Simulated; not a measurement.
# CrS2Li, HSE06: a self-consistent calculation at fixed positions

Program: an electronic-structure code (development build), plane waves with its own PAW datasets. The cell is strained, with displaced atoms. It was generated, and needn't be a real material.

## Input

Lengths are in Å, energies in eV and positions fractional. Keys for the starting density, mixing and convergence are left out.

```yaml
crystal:
  lattice:
    - [1.830397, 3.042966, -0.083242]
    - [-1.746444, 2.994495, -0.068396]
    - [-0.025862, -0.152501, 6.331297]
  atoms:
    - { symbol: Cr, position: [0.977189, 0.991696, 0.005944], spin: 3.0 }
    - { symbol: S, position: [0.280477, 0.343589, 0.224391], spin: 0.0 }
    - { symbol: S, position: [0.543158, 0.654959, 0.742788], spin: 0.0 }
    - { symbol: Li, position: [0.011679, 0.959985, 0.463976], spin: 0.0 }
kpoints:
  mp_grid: { grid: [4, 4, 2], shift: [0, 0, 0] }
magnetization:
  spin_polarized: true
scf:
  occupations: { method: fermi_dirac }
hamiltonian:
  pseudopotentials: { kind: paw }
  xc: hse06
basis:
  ecutwfc: 420
```

## Result

The hybrid ran on the mesh above. Its free energy and density were then corrected to a 6×6×3 mesh, by adding the change that a PBE run showed between the two meshes.

- Free energy: -5390.7503 eV per cell, -1347.6876 eV per atom (its zero depends on the PAW datasets)
- Valence electrons: 29
- k-points at the start of the run: 20
- Spin: collinear
- Total spin moment of the cell: about 3.0 μB

Electrons near each atom are the smooth valence density's integral over a sphere (radii in Å: Cr 1.40, S 1.32, Li 1.40). The spheres may overlap, only waves up to 11 Å⁻¹ are summed, and the values aren't ionic charges. The spin moments are the program's own, from other spheres that don't overlap.

| Atom | Electrons | Spin moment, μB |
|---|---|---|
| Cr 1 | 13.03 | 2.90 |
| S 2 | 5.46 | -0.09 |
| S 3 | 5.30 | -0.14 |
| Li 4 | 2.80 | 0.00 |

Long-wave Fourier components of the smooth valence density, as the integral over the cell of the density times exp(-iG·r), in electrons:

| h k l | d, Å | Re | Im |
|---|---|---|---|
| 0 0 1 | 6.325 | 10.6 | -0.92 |
| 0 0 2 | 3.163 | 5.57 | -1.08 |
| 1 0 0 | 3.113 | 8.01 | -0.87 |
| 0 1 0 | 3.040 | 8.11 | 0.93 |
| 1 1 0 | 3.015 | 9.89 | 1.50 |
| 1 0 -1 | 2.829 | 10.0 | 3.60 |
| 1 1 -1 | 2.775 | 2.78 | 0.12 |
| 0 1 -1 | 2.760 | 10.5 | 0.37 |
| 1 0 1 | 2.759 | 4.22 | -1.52 |
| 0 1 1 | 2.720 | 3.39 | -1.07 |
| 1 1 1 | 2.671 | 10.0 | 3.10 |
| 1 0 -2 | 2.255 | 10.4 | 1.47 |
| 1 1 -2 | 2.238 | 8.92 | 1.59 |
| 0 1 -2 | 2.212 | 10.3 | 0.35 |

This state isn't known to be the ground state. The atoms' spin moments are those before the correction to the finer mesh. A hybrid can settle in a wrong state on a partly filled d or f shell, so these values are doubtful.
